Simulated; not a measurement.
# F6YCs2Na, PBE: a self-consistent calculation at fixed positions

Program: an electronic-structure code (development build), plane waves with its own PAW datasets. The cell is a slab in vacuum. It was generated, and needn't be a real material.

## Input

Lengths are in Å, energies in eV and positions fractional. Keys for the starting density, mixing and convergence are left out.

```yaml
crystal:
  lattice:
    - [6.566357, 0.0, 0.0]
    - [3.418667, 5.558016, 0.0]
    - [0.0, 0.0, 16.619357]
  atoms:
    - { symbol: F, position: [0.548017, 0.544583, 0.269709] }
    - { symbol: F, position: [0.89285, 0.405244, 0.121712] }
    - { symbol: F, position: [0.865726, 0.909251, 0.11837] }
    - { symbol: F, position: [0.490031, 0.107778, 0.272867] }
    - { symbol: F, position: [0.372751, 0.891642, 0.120584] }
    - { symbol: F, position: [0.049102, 0.57019, 0.278411] }
    - { symbol: "Y", position: [0.039599, 0.98194, 0.039138] }
    - { symbol: Cs, position: [0.366261, 0.386959, 0.11944] }
    - { symbol: Cs, position: [0.004169, 0.0659, 0.27665] }
    - { symbol: Na, position: [0.713098, 0.704053, 0.181482] }
kpoints:
  mp_grid: { grid: [3, 3, 1], shift: [0.5, 0.0, 0.0] }
magnetization:
  spin_polarized: false
scf:
  occupations: { method: fermi_dirac }
  lower_state_search: "off"
hamiltonian:
  pseudopotentials: { kind: paw }
  xc: pbe
basis:
  ecutwfc: 420
```

## Result

- Free energy: -21531.4059 eV per cell, -2153.1406 eV per atom (its zero depends on the PAW datasets)
- Energy extrapolated to zero smearing: -21531.2402 eV per cell
- Valence electrons: 80
- k-points at the start of the run: 5
- Spin: not polarised

Electrons near each atom are the smooth valence density's integral over a sphere (radii in Å: F 0.96, Y 1.40, Cs 1.40, Na 1.40). The spheres may overlap, only waves up to 11 Å⁻¹ are summed, and the values aren't ionic charges.

| Atom | Electrons |
|---|---|
| F 1 | 6.56 |
| F 2 | 6.65 |
| F 3 | 6.72 |
| F 4 | 6.53 |
| F 5 | 6.64 |
| F 6 | 6.53 |
| Y 7 | 8.83 |
| Cs 8 | 6.67 |
| Cs 9 | 6.68 |
| Na 10 | 8.62 |

Long-wave Fourier components of the smooth valence density, as its integral over the cell times exp(-iG·r), in electrons:

| h k l | d, Å | Re | Im |
|---|---|---|---|
| 0 0 1 | 16.619 | 30.6 | -60.3 |
| 0 0 2 | 8.310 | -22.7 | -30.3 |
| 1 1 0 | 5.714 | 0.68 | -3.22 |
| 1 0 0 | 5.593 | 6.32 | 4.79 |
| 0 1 0 | 5.558 | 4.48 | 6.55 |
| 0 0 3 | 5.540 | -6.64 | 0.06 |
| 1 1 1 | 5.403 | 1.70 | 1.16 |
| 1 1 -1 | 5.403 | 6.12 | -7.89 |
| 1 0 1 | 5.301 | 12.7 | 1.25 |
| 1 0 -1 | 5.301 | 1.28 | 1.52 |
| 0 1 1 | 5.271 | 12.5 | 5.91 |
| 0 1 -1 | 5.271 | 2.16 | 2.84 |
| 1 1 2 | 4.708 | 5.00 | 2.61 |
| 1 1 -2 | 4.708 | 15.7 | -2.82 |

This state isn't known to be the ground state.
